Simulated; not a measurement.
# TbRhAs5, a composed functional: a self-consistent calculation at fixed positions

Program: an electronic-structure code (development build), plane waves with its own PAW datasets. The cell is a known structure type with other elements put in, then strained and with its atoms displaced. It was generated, and needn't be a real material.

## Input

Lengths are in Å, energies in eV and positions fractional. Keys for the starting density, mixing and convergence are left out.

```yaml
crystal:
  lattice:
    - [4.391109, -0.008312, -0.001911]
    - [-0.008312, 4.407071, -0.020694]
    - [-0.00309, -0.033457, 7.130072]
  atoms:
    - { symbol: Tb, position: [0.999295, 0.017411, 0.992407] }
    - { symbol: Rh, position: [0.004696, 0.005713, 0.48549] }
    - { symbol: As, position: [0.490462, 0.496566, 0.993748] }
    - { symbol: As, position: [0.99847, 0.481359, 0.301299] }
    - { symbol: As, position: [0.531839, 0.988627, 0.304307] }
    - { symbol: As, position: [0.02856, 0.463478, 0.709224] }
    - { symbol: As, position: [0.528664, 0.002688, 0.702564] }
kpoints:
  mp_grid: { grid: [4, 4, 3], shift: [0.0, 0.5, 0.0] }
magnetization:
  spin_polarized: false
scf:
  occupations: { method: fermi_dirac }
  lower_state_search: "off"
hamiltonian:
  pseudopotentials: { kind: paw }
  xc: { exchange: rpw86, correlation: lda }
basis:
  ecutwfc: 420
```

## Result

- Free energy: -41203.1080 eV per cell, -5886.1583 eV per atom (its zero depends on the PAW datasets)
- Energy extrapolated to zero smearing: -41202.8537 eV per cell
- Valence electrons: 111
- k-points at the start of the run: 24
- Spin: not polarised

Electrons near each atom are the smooth valence density's integral over a sphere (radii in Å: Tb 1.40, Rh 1.40, As 1.40). The spheres may overlap, only waves up to 11 Å⁻¹ are summed, and the values aren't ionic charges.

| Atom | Electrons |
|---|---|
| Tb 1 | 17.01 |
| Rh 2 | 16.45 |
| As 3 | 13.98 |
| As 4 | 14.07 |
| As 5 | 14.08 |
| As 6 | 14.05 |
| As 7 | 14.03 |

Long-wave Fourier components of the smooth valence density, as its integral over the cell times exp(-iG·r), in electrons:

| h k l | d, Å | Re | Im |
|---|---|---|---|
| 0 0 1 | 7.130 | -1.18 | 0.39 |
| 0 1 0 | 4.407 | 16.2 | -5.93 |
| 1 0 0 | 4.391 | 16.2 | 1.50 |
| 0 1 -1 | 3.764 | -13.5 | 0.30 |
| 1 0 -1 | 3.740 | -12.1 | -0.02 |
| 1 0 1 | 3.737 | -7.58 | -2.17 |
| 0 1 1 | 3.733 | -9.01 | -1.21 |
| 0 0 2 | 3.565 | -0.32 | 6.36 |
| 1 -1 0 | 3.116 | -6.54 | 11.6 |
| 1 1 0 | 3.105 | -7.63 | 0.36 |
| 1 -1 1 | 2.862 | 20.0 | -0.89 |
| 1 1 -1 | 2.854 | 23.5 | 0.11 |
| 1 -1 -1 | 2.849 | 23.7 | -1.19 |
| 1 1 1 | 2.839 | 20.7 | -0.51 |

A later search on this cell and these settings reached a state 21 meV per atom lower, so the state above isn't the ground state.
